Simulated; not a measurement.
# As4Ag2Nd2, PBE: a self-consistent calculation at fixed positions

Program: an electronic-structure code (development build), plane waves with its own PAW datasets. The cell is strained, with displaced atoms. It was generated, and needn't be a real material.

## Input

Lengths are in Å, energies in eV and positions fractional. Keys for the starting density, mixing and convergence are left out.

```yaml
crystal:
  lattice:
    - [3.842513, 0.021561, -0.072549]
    - [0.021773, 3.854677, -0.063302]
    - [-0.189889, -0.164069, 10.410509]
  atoms:
    - { symbol: As, position: [0.195566, 0.21371, 0.195849] }
    - { symbol: As, position: [0.802178, 0.715097, 0.825774] }
    - { symbol: Ag, position: [0.267725, 0.702416, 0.000447] }
    - { symbol: Ag, position: [0.738028, 0.296974, 0.973687] }
    - { symbol: Nd, position: [0.342555, 0.217832, 0.718465] }
    - { symbol: Nd, position: [0.788395, 0.770572, 0.26511] }
    - { symbol: As, position: [0.319237, 0.790292, 0.501098] }
    - { symbol: As, position: [0.747202, 0.218921, 0.478838] }
kpoints:
  mp_grid: { grid: [5, 5, 2], shift: [0.5, 0.0, 0.0] }
magnetization:
  spin_polarized: true
  magnetic_field: 27.05
scf:
  occupations: { method: fermi_dirac }
hamiltonian:
  pseudopotentials: { kind: paw }
  xc: pbe
basis:
  ecutwfc: 420
```

## Result

- Free energy: -49270.3743 eV per cell, -6158.7968 eV per atom (its zero depends on the PAW datasets)
- Energy extrapolated to zero smearing: -49270.2820 eV per cell
- Valence electrons: 126
- k-points at the start of the run: 26
- Spin: collinear
- Total spin moment of the cell: about 6.0 μB

Electrons near each atom are the smooth valence density's integral over a sphere (radii in Å: As 1.40, Ag 1.40, Nd 1.40). The spheres may overlap, only waves up to 11 Å⁻¹ are summed, and the values aren't ionic charges. The spin moments are the program's own, from other spheres that don't overlap.

| Atom | Electrons | Spin moment, μB |
|---|---|---|
| As 1 | 14.36 | -0.06 |
| As 2 | 14.54 | -0.04 |
| Ag 3 | 18.37 | -0.02 |
| Ag 4 | 18.49 | -0.02 |
| Nd 5 | 11.71 | 3.04 |
| Nd 6 | 11.84 | 2.87 |
| As 7 | 14.22 | -0.01 |
| As 8 | 14.21 | -0.02 |

Long-wave Fourier components of the smooth valence density, as its integral over the cell times exp(-iG·r), in electrons:

| h k l | d, Å | Re | Im |
|---|---|---|---|
| 0 0 1 | 10.401 | 15.2 | 0.15 |
| 0 0 2 | 5.200 | 19.4 | 8.75 |
| 0 1 0 | 3.853 | -0.51 | -0.02 |
| 1 0 0 | 3.840 | -2.84 | 2.34 |
| 0 1 -1 | 3.651 | -10.4 | 7.43 |
| 1 0 -1 | 3.647 | 11.8 | 7.72 |
| 0 1 1 | 3.576 | -17.6 | -2.61 |
| 1 0 1 | 3.560 | -0.08 | -5.96 |
| 0 0 3 | 3.467 | -8.71 | 7.76 |
| 1 0 -2 | 3.145 | 15.2 | -1.48 |
| 0 1 -2 | 3.144 | 6.04 | 6.81 |
| 0 1 2 | 3.050 | -16.8 | -1.98 |
| 1 0 2 | 3.036 | -33.7 | 2.46 |
| 1 1 0 | 2.734 | 11.6 | -4.27 |

This state isn't known to be the ground state. An open f shell has many self-consistent states, and a run often ends in a higher one.
